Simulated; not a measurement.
# Tl4HfZrSe6, RPBE: a self-consistent calculation at fixed positions

Program: an electronic-structure code (development build), plane waves with its own PAW datasets. The cell is a crystal's, with a point defect. It was generated, and needn't be a real material.

## Input

Lengths are in Å, energies in eV and positions fractional. Keys for the starting density, mixing and convergence are left out.

```yaml
crystal:
  lattice:
    - [8.092779, -0.214108, -0.06372]
    - [-0.101907, 3.955589, -0.034113]
    - [-1.44647, -0.056488, 10.635411]
  atoms:
    - { symbol: Tl, position: [0.062716, 0.273206, 0.654105] }
    - { symbol: Tl, position: [0.934511, 0.735413, 0.336955] }
    - { symbol: Tl, position: [0.76339, 0.244074, 0.009968] }
    - { symbol: Tl, position: [0.23811, 0.76396, 0.999867] }
    - { symbol: Hf, position: [0.422614, 0.249108, 0.331258] }
    - { symbol: Zr, position: [0.589542, 0.763124, 0.663498] }
    - { symbol: Se, position: [0.152808, 0.244766, 0.197505] }
    - { symbol: Se, position: [0.870667, 0.76717, 0.80149] }
    - { symbol: Se, position: [0.461022, 0.268839, 0.777505] }
    - { symbol: Se, position: [0.561664, 0.780891, 0.229792] }
    - { symbol: Se, position: [0.68346, 0.205167, 0.514777] }
    - { symbol: Se, position: [0.317097, 0.725268, 0.484251] }
kpoints:
  mp_grid: { grid: [3, 5, 2], shift: [0.5, 0.0, 0.0] }
magnetization:
  spin_polarized: false
scf:
  occupations: { method: methfessel_paxton, width: 0.1061 }
  lower_state_search: "off"
hamiltonian:
  pseudopotentials: { kind: paw }
  xc: rpbe
basis:
  ecutwfc: 420
```

## Result

- Free energy: -98621.5354 eV per cell, -8218.4613 eV per atom (its zero depends on the PAW datasets)
- Energy extrapolated to zero smearing: -98621.5354 eV per cell
- Valence electrons: 186
- k-points at the start of the run: 16
- Spin: not polarised

Electrons near each atom are the smooth valence density's integral over a sphere (radii in Å: Tl 1.40, Hf 1.40, Zr 1.40, Se 1.40). The spheres may overlap, only waves up to 11 Å⁻¹ are summed, and the values aren't ionic charges.

| Atom | Electrons |
|---|---|
| Tl 1 | 11.18 |
| Tl 2 | 11.18 |
| Tl 3 | 11.15 |
| Tl 4 | 11.17 |
| Hf 5 | 24.00 |
| Zr 6 | 10.08 |
| Se 7 | 15.15 |
| Se 8 | 15.07 |
| Se 9 | 15.11 |
| Se 10 | 15.16 |
| Se 11 | 15.20 |
| Se 12 | 15.14 |

Long-wave Fourier components of the smooth valence density, as its integral over the cell times exp(-iG·r), in electrons:

| h k l | d, Å | Re | Im |
|---|---|---|---|
| 0 0 1 | 10.622 | -23.1 | -13.5 |
| 1 0 0 | 8.002 | -28.9 | -4.86 |
| 1 0 -1 | 6.882 | 40.3 | -9.45 |
| 1 0 1 | 5.992 | -2.34 | 13.7 |
| 0 0 2 | 5.311 | -25.4 | 10.4 |
| 1 0 -2 | 4.749 | 6.36 | 12.5 |
| 1 0 2 | 4.159 | 8.47 | -8.90 |
| 2 0 0 | 4.001 | 7.64 | 8.02 |
| 0 1 0 | 3.951 | 4.05 | -12.3 |
| 2 0 -1 | 3.934 | -7.50 | -3.20 |
| 0 1 -1 | 3.725 | 7.49 | 7.55 |
| 0 1 1 | 3.682 | -5.77 | 2.82 |
| 1 -1 0 | 3.621 | 4.75 | -6.12 |
| 2 0 1 | 3.579 | -16.9 | -5.14 |

This state isn't known to be the ground state.
